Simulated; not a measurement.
# N8Na4Ti4, a composed functional +U: a self-consistent calculation at fixed positions

Program: an electronic-structure code (development build), plane waves with its own PAW datasets. The cell is a known structure type with other elements put in, at an estimated volume. It was generated, and needn't be a real material.

## Input

Lengths are in Å, energies in eV and positions fractional. Keys for the starting density, mixing and convergence are left out.

```yaml
crystal:
  lattice:
    - [2.92263788, 6.47907641, 0.0]
    - [0.0, 6.47907641, 4.89150877]
    - [2.92263788, 0.0, 4.89150877]
  atoms:
    - { symbol: "N", position: [0.336, 0.836, 0.914] }
    - { symbol: "N", position: [0.836, 0.336, 0.414] }
    - { symbol: "N", position: [0.164, 0.664, 0.586] }
    - { symbol: "N", position: [0.664, 0.164, 0.086] }
    - { symbol: Na, position: [0.0665, 0.0665, 0.1835] }
    - { symbol: Na, position: [0.5665, 0.5665, 0.6835] }
    - { symbol: Na, position: [0.4335, 0.4335, 0.3165] }
    - { symbol: Na, position: [0.9335, 0.9335, 0.8165] }
    - { symbol: "N", position: [0.041, 0.541, 0.209] }
    - { symbol: "N", position: [0.541, 0.041, 0.709] }
    - { symbol: "N", position: [0.459, 0.959, 0.291] }
    - { symbol: "N", position: [0.959, 0.459, 0.791] }
    - { symbol: Ti, position: [0.31325, 0.31325, 0.93675], spin: 1.0 }
    - { symbol: Ti, position: [0.81325, 0.81325, 0.43675], spin: 1.0 }
    - { symbol: Ti, position: [0.18675, 0.18675, 0.56325], spin: -1.0 }
    - { symbol: Ti, position: [0.68675, 0.68675, 0.06325], spin: -1.0 }
kpoints:
  mp_grid: { grid: [4, 4, 4], shift: [0.0, 0.0, 0.0] }
magnetization:
  spin_polarized: true
scf:
  occupations: { method: fermi_dirac }
  lower_state_search: "off"
hamiltonian:
  pseudopotentials: { kind: paw }
  xc:
    exchange: { pbe: { weight: 1.0, kappa: 0.902, mu: 0.1699 } }
    correlation: { pbe: 1.0 }
  hubbard:
    projectors: all-electron-ortho-atomic
    sites: [{ species: Ti, l: d, u_eff: 5.62 }]
basis:
  ecutwfc: 420
```

## Result

- Free energy: -18899.6684 eV per cell, -1181.2293 eV per atom (its zero depends on the PAW datasets)
- Energy extrapolated to zero smearing: -18899.5385 eV per cell
- Valence electrons: 124
- k-points at the start of the run: 18
- Spin: collinear, with every site's spin moment under 0.01 μB

Electrons near each atom are the smooth valence density's integral over a sphere (radii in Å: N 1.02, Na 1.40, Ti 1.40). The spheres may overlap, only waves up to 11 Å⁻¹ are summed, and the values aren't ionic charges.

| Atom | Electrons |
|---|---|
| N 1 | 4.82 |
| N 2 | 4.82 |
| N 3 | 4.82 |
| N 4 | 4.82 |
| Na 5 | 8.57 |
| Na 6 | 8.57 |
| Na 7 | 8.57 |
| Na 8 | 8.57 |
| N 9 | 4.86 |
| N 10 | 4.86 |
| N 11 | 4.86 |
| N 12 | 4.86 |
| Ti 13 | 11.58 |
| Ti 14 | 11.58 |
| Ti 15 | 11.58 |
| Ti 16 | 11.58 |

Long-wave Fourier components of the smooth valence density, as its integral over the cell times exp(-iG·r), in electrons:

| h k l | d, Å | Re | Im |
|---|---|---|---|
| 1 1 0 | 6.479 | -14.5 | 0.00 |
| 1 0 -1 | 3.904 | -8.91 | 0.00 |
| 1 2 1 | 3.904 | 8.91 | 0.00 |
| 2 2 0 | 3.240 | -4.04 | 0.00 |
| 2 1 -1 | 2.701 | 30.3 | 0.00 |
| 2 3 1 | 2.701 | -30.3 | 0.00 |
| 0 1 -1 | 2.664 | 5.57 | 0.00 |
| 2 1 1 | 2.664 | -5.57 | 0.00 |
| 1 1 2 | 2.509 | -25.9 | 0.00 |
| 1 -1 0 | 2.509 | 25.9 | 0.00 |
| 0 2 2 | 2.446 | -71.0 | 0.00 |
| 0 0 2 | 2.340 | -4.26 | 0.00 |
| 0 2 0 | 2.340 | 4.26 | 0.00 |
| 2 0 0 | 2.340 | 4.26 | 0.00 |

This state isn't known to be the ground state.
